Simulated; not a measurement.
# HgCdI2F2, a composed functional: a self-consistent calculation at fixed positions

Program: an electronic-structure code (development build), plane waves with its own PAW datasets. The cell is a crystal's, with a point defect. It was generated, and needn't be a real material.

## Input

Lengths are in Å, energies in eV and positions fractional. Keys for the starting density, mixing and convergence are left out.

```yaml
crystal:
  lattice:
    - [4.110354, -0.004633, -0.004606]
    - [-0.004633, 4.09261, 0.013001]
    - [-0.009565, 0.027, 8.556045]
  atoms:
    - { symbol: Hg, position: [0.241229, 0.301901, 0.185554] }
    - { symbol: Cd, position: [0.71251, 0.749975, 0.810045] }
    - { symbol: I, position: [0.271502, 0.278395, 0.638061] }
    - { symbol: I, position: [0.745706, 0.738873, 0.341325] }
    - { symbol: F, position: [0.761423, 0.269221, 0.015111] }
    - { symbol: F, position: [0.248037, 0.688519, 0.989364] }
kpoints:
  mp_grid: { grid: [5, 5, 2], shift: [0.0, 0.5, 0.5] }
magnetization:
  spin_polarized: false
scf:
  occupations: { method: fermi_dirac, width: 0.0291 }
  lower_state_search: "off"
hamiltonian:
  pseudopotentials: { kind: paw }
  xc: { exchange: r2scan, correlation: pbe }
basis:
  ecutwfc: 500
```

## Result

- Free energy: -38769.0840 eV per cell, -6461.5140 eV per atom (its zero depends on the PAW datasets)
- Energy extrapolated to zero smearing: -38769.0840 eV per cell
- Valence electrons: 88
- k-points at the start of the run: 25
- Spin: not polarised

Electrons near each atom are the smooth valence density's integral over a sphere (radii in Å: Hg 1.40, Cd 1.40, I 1.40, F 0.96). The spheres may overlap, only waves up to 11 Å⁻¹ are summed, and the values aren't ionic charges.

| Atom | Electrons |
|---|---|
| Hg 1 | 18.25 |
| Cd 2 | 18.27 |
| I 3 | 15.09 |
| I 4 | 15.07 |
| F 5 | 6.66 |
| F 6 | 6.68 |

Long-wave Fourier components of the smooth valence density, as its integral over the cell times exp(-iG·r), in electrons:

| h k l | d, Å | Re | Im |
|---|---|---|---|
| 0 0 1 | 8.556 | 9.18 | -1.12 |
| 0 0 2 | 4.278 | -17.3 | -1.58 |
| 1 0 0 | 4.110 | -4.38 | 0.20 |
| 0 1 0 | 4.093 | -11.1 | 1.06 |
| 1 0 -1 | 3.708 | 7.63 | 5.88 |
| 1 0 1 | 3.702 | -6.15 | -4.14 |
| 0 1 1 | 3.701 | -11.6 | 4.15 |
| 0 1 -1 | 3.683 | 5.62 | -2.31 |
| 1 0 -2 | 2.967 | 37.4 | -1.84 |
| 0 1 2 | 2.967 | -37.4 | -0.59 |
| 1 0 2 | 2.961 | -32.2 | -4.99 |
| 0 1 -2 | 2.948 | 38.5 | -8.14 |
| 1 -1 0 | 2.903 | 33.1 | 9.32 |
| 1 1 0 | 2.897 | -33.1 | 3.31 |

This state isn't known to be the ground state.
